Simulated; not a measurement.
# Ta2C2, r2SCAN: a self-consistent calculation at fixed positions

Program: an electronic-structure code (development build), plane waves with its own PAW datasets. The cell is strained, with displaced atoms. It was generated, and needn't be a real material.

## Input

Lengths are in Å, energies in eV and positions fractional. Keys for the starting density, mixing and convergence are left out.

```yaml
crystal:
  lattice:
    - [-2.252017, 4.511175, 2.277035]
    - [2.231533, -0.011427, 2.279406]
    - [2.234159, 2.253685, -0.014054]
  atoms:
    - { symbol: Ta, position: [0.99168, 0.961781, 0.02565] }
    - { symbol: Ta, position: [0.513012, 0.54172, 0.972846] }
    - { symbol: C, position: [0.265668, 0.834116, 0.407175] }
    - { symbol: C, position: [0.756809, 0.27011, 0.52341] }
kpoints:
  mp_grid: { grid: [4, 7, 7], shift: [0.5, 0.0, 0.5] }
magnetization:
  spin_polarized: false
scf:
  occupations: { method: fermi_dirac, width: 0.0167 }
  lower_state_search: "off"
hamiltonian:
  pseudopotentials: { kind: paw }
  xc: r2scan
basis:
  ecutwfc: 500
```

## Result

- Free energy: -20394.1249 eV per cell, -5098.5312 eV per atom (its zero depends on the PAW datasets)
- Energy extrapolated to zero smearing: -20394.1246 eV per cell
- Valence electrons: 34
- k-points at the start of the run: 98
- Spin: not polarised

Electrons near each atom are the smooth valence density's integral over a sphere (radii in Å: Ta 1.40, C 1.06). The spheres may overlap, only waves up to 11 Å⁻¹ are summed, and the values aren't ionic charges.

| Atom | Electrons |
|---|---|
| Ta 1 | 11.51 |
| Ta 2 | 11.52 |
| C 3 | 4.02 |
| C 4 | 4.12 |

Long-wave Fourier components of the smooth valence density, as the integral over the cell of the density times exp(-iG·r), in electrons:

| h k l | d, Å | Re | Im |
|---|---|---|---|
| 1 0 0 | 5.224 | -0.17 | 1.37 |
| 0 1 0 | 2.750 | 0.89 | 2.70 |
| 1 0 1 | 2.727 | -1.49 | -1.39 |
| 0 1 1 | 2.698 | 0.72 | 0.91 |
| 0 0 1 | 2.618 | 7.07 | -0.82 |
| 1 -1 0 | 2.614 | 6.86 | -1.12 |
| 2 0 0 | 2.612 | 6.75 | 0.28 |
| 1 1 1 | 2.596 | 6.74 | 0.52 |
| 1 1 0 | 2.286 | 11.4 | -1.46 |
| 2 0 1 | 2.257 | 11.8 | 0.03 |
| 1 -1 -1 | 2.238 | 11.7 | 0.05 |
| 1 0 -1 | 2.082 | 1.10 | 1.42 |
| 2 1 1 | 2.073 | -0.27 | 1.70 |
| 2 -1 0 | 2.068 | -0.42 | -0.95 |

This state isn't known to be the ground state.
